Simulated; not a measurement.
# PLa, PBE with spin-orbit coupling: a self-consistent calculation at fixed positions

Program: an electronic-structure code (development build), plane waves with its own PAW datasets. The cell is strained, with displaced atoms. It was generated, and needn't be a real material.

## Input

Lengths are in Å, energies in eV and positions fractional. Keys for the starting density, mixing and convergence are left out.

```yaml
crystal:
  lattice:
    - [-0.044587, 3.018811, 2.987141]
    - [2.98023, -0.023433, 2.965986]
    - [2.96008, 2.977506, -0.003283]
  atoms:
    - { symbol: P, position: [0.500948, 0.490559, 0.404729] }
    - { symbol: La, position: [0.979809, 0.08553, 0.968766] }
kpoints:
  mp_grid: { grid: [5, 5, 5], shift: [0.0, 0.5, 0.0] }
magnetization:
  noncollinear: true
  spin_orbit: true
scf:
  occupations: { method: fermi_dirac }
hamiltonian:
  pseudopotentials: { kind: paw_fr }
  xc: pbe
basis:
  ecutwfc: 420
```

## Result

- Free energy: -7013.6461 eV per cell, -3506.8230 eV per atom (its zero depends on the PAW datasets)
- Energy extrapolated to zero smearing: -7013.6455 eV per cell
- Valence electrons: 16
- k-points at the start of the run: 63
- Spin: spinor wavefunctions, with every site's spin moment under 0.01 μB

Electrons near each atom are the smooth valence density's integral over a sphere (radii in Å: P 1.39, La 1.40). The spheres may overlap, only waves up to 11 Å⁻¹ are summed, and the values aren't ionic charges.

| Atom | Electrons |
|---|---|
| P 1 | 4.68 |
| La 2 | 8.30 |

Long-wave Fourier components of the smooth valence density, as its integral over the cell times exp(-iG·r), in electrons:

| h k l | d, Å | Re | Im |
|---|---|---|---|
| 1 0 0 | 3.498 | 2.52 | 0.66 |
| 0 1 0 | 3.465 | 1.84 | -2.74 |
| 0 0 1 | 3.434 | 2.86 | -0.41 |
| 1 1 1 | 3.429 | 2.91 | -2.57 |
| 1 0 1 | 3.009 | 5.42 | 2.37 |
| 0 1 1 | 2.992 | 5.15 | -0.13 |
| 1 1 0 | 2.978 | 5.49 | -1.45 |
| 1 -1 0 | 2.145 | 1.90 | 1.06 |
| 2 1 1 | 2.123 | 2.15 | 0.13 |
| 1 0 -1 | 2.119 | 2.07 | -0.38 |
| 0 1 -1 | 2.111 | 1.68 | -1.39 |
| 1 2 1 | 2.102 | 1.55 | -0.88 |
| 1 1 2 | 2.099 | 1.81 | 0.38 |
| 2 0 1 | 1.827 | 0.83 | 0.40 |

This state isn't known to be the ground state.
